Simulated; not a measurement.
# HCu3, a composed functional: a self-consistent calculation at fixed positions

Program: an electronic-structure code (development build), plane waves with its own PAW datasets. The cell is a known structure type with other elements put in, at an estimated volume. It was generated, and needn't be a real material.

## Input

Lengths are in Å, energies in eV and positions fractional. Keys for the starting density, mixing and convergence are left out.

```yaml
crystal:
  lattice:
    - [3.474879, 0.0, 0.0]
    - [0.0, 3.474879, 0.0]
    - [0.0, 0.0, 3.474879]
  atoms:
    - { symbol: H, position: [0.0, 0.0, 0.0] }
    - { symbol: Cu, position: [0.0, 0.5, 0.5] }
    - { symbol: Cu, position: [0.5, 0.0, 0.5] }
    - { symbol: Cu, position: [0.5, 0.5, 0.0] }
kpoints:
  mp_grid: { grid: [3, 3, 3], shift: [0, 0, 0] }
magnetization:
  spin_polarized: false
scf:
  occupations: { method: cold, width: 0.0235 }
hamiltonian:
  pseudopotentials: { kind: paw }
  xc:
    exchange: pbe
    correlation: pbe
    exx: [{ coeff: 0.163, omega: 0.448 }, { coeff: 0.096 }]
basis:
  ecutwfc: 420
```

## Result

The hybrid ran on the mesh above. Its free energy and density were then corrected to a 5×5×5 mesh, by adding the change that a PBE run showed between the two meshes.

- Free energy: -19887.7461 eV per cell, -4971.9365 eV per atom (its zero depends on the PAW datasets)
- Valence electrons: 58
- k-points at the start of the run: 4
- Spin: not polarised

Electrons near each atom are the smooth valence density's integral over a sphere (radii in Å: H 0.66, Cu 1.40). The spheres may overlap, only waves up to 11 Å⁻¹ are summed, and the values aren't ionic charges.

| Atom | Electrons |
|---|---|
| H 1 | 0.47 |
| Cu 2 | 18.86 |
| Cu 3 | 18.86 |
| Cu 4 | 18.86 |

Long-wave Fourier components of the smooth valence density, as its integral over the cell times exp(-iG·r), in electrons:

| h k l | d, Å | Re | Im |
|---|---|---|---|
| 0 0 1 | 3.475 | -14.8 | 0.00 |
| 0 1 0 | 3.475 | -14.8 | 0.00 |
| 1 0 0 | 3.475 | -14.8 | 0.00 |
| 0 1 1 | 2.457 | -12.6 | 0.00 |
| 0 1 -1 | 2.457 | -12.6 | 0.00 |
| 1 0 1 | 2.457 | -12.6 | 0.00 |
| 1 0 -1 | 2.457 | -12.6 | 0.00 |
| 1 1 0 | 2.457 | -12.6 | 0.00 |
| 1 -1 0 | 2.457 | -12.6 | 0.00 |
| 1 1 1 | 2.006 | 34.7 | 0.00 |
| 1 1 -1 | 2.006 | 34.7 | 0.00 |
| 1 -1 1 | 2.006 | 34.7 | 0.00 |
| 1 -1 -1 | 2.006 | 34.7 | 0.00 |
| 0 0 2 | 1.737 | 30.6 | 0.00 |

This state isn't known to be the ground state.
